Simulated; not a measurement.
# Se2Lu3, revPBE0: a self-consistent calculation at fixed positions

Program: an electronic-structure code (development build), plane waves with its own PAW datasets. The system is an isolated atom, molecule or cluster in a periodic box.

## Input

Lengths are in Å, energies in eV and positions fractional. Keys for the starting density, mixing and convergence are left out.

```yaml
crystal:
  lattice:
    - [15.609872, 0.0, 0.0]
    - [0.0, 14.168197, 0.0]
    - [0.0, 0.0, 13.549459]
  atoms:
    - { symbol: Se, position: [0.439143218, 0.554481782, 0.5729646] }
    - { symbol: Lu, position: [0.509007346, 0.408386373, 0.547493282] }
    - { symbol: Lu, position: [0.370669199, 0.493640004, 0.4270354] }
    - { symbol: Lu, position: [0.538866128, 0.591613627, 0.44799639] }
    - { symbol: Se, position: [0.629330801, 0.454473237, 0.452191875] }
kpoints:
  mp_grid: { grid: [1, 1, 1], shift: [0, 0, 0] }
magnetization:
  spin_polarized: false
scf:
  occupations: { method: gaussian, width: 0.0625 }
hamiltonian:
  pseudopotentials: { kind: paw }
  xc: revpbe0
total_charge: 1
basis:
  ecutwfc: 420
```

## Result

- Free energy: -55150.3149 eV per cell, -11030.0630 eV per atom (its zero depends on the PAW datasets)
- Valence electrons: 106
- k-points at the start of the run: 1
- Spin: not polarised

Electrons near each atom are the smooth valence density's integral over a sphere (radii in Å: Se 1.40, Lu 1.40). The spheres may overlap, only waves up to 11 Å⁻¹ are summed, and the values aren't ionic charges.

| Atom | Electrons |
|---|---|
| Se 1 | 15.62 |
| Lu 2 | 23.24 |
| Lu 3 | 23.00 |
| Lu 4 | 23.21 |
| Se 5 | 15.34 |

Long-wave Fourier components of the smooth valence density, as its integral over the cell times exp(-iG·r), in electrons:

| h k l | d, Å | Re | Im |
|---|---|---|---|
| 1 0 0 | 15.610 | -90.0 | -4.70 |
| 0 1 0 | 14.168 | -94.7 | -0.18 |
| 0 0 1 | 13.550 | -96.6 | -9.09 |
| 1 1 0 | 10.491 | 81.7 | 4.98 |
| 1 -1 0 | 10.491 | 77.4 | 6.53 |
| 1 0 1 | 10.232 | 81.9 | 7.76 |
| 1 0 -1 | 10.232 | 82.3 | -1.49 |
| 0 1 1 | 9.792 | 90.0 | 9.55 |
| 0 1 -1 | 9.792 | 82.5 | -8.38 |
| 1 1 1 | 8.295 | -78.0 | -7.20 |
| 1 1 -1 | 8.295 | -70.9 | -0.51 |
| 1 -1 1 | 8.295 | -65.8 | -10.5 |
| 1 -1 -1 | 8.295 | -75.6 | 1.47 |
| 2 0 0 | 7.805 | 52.4 | 5.24 |

This state isn't known to be the ground state.
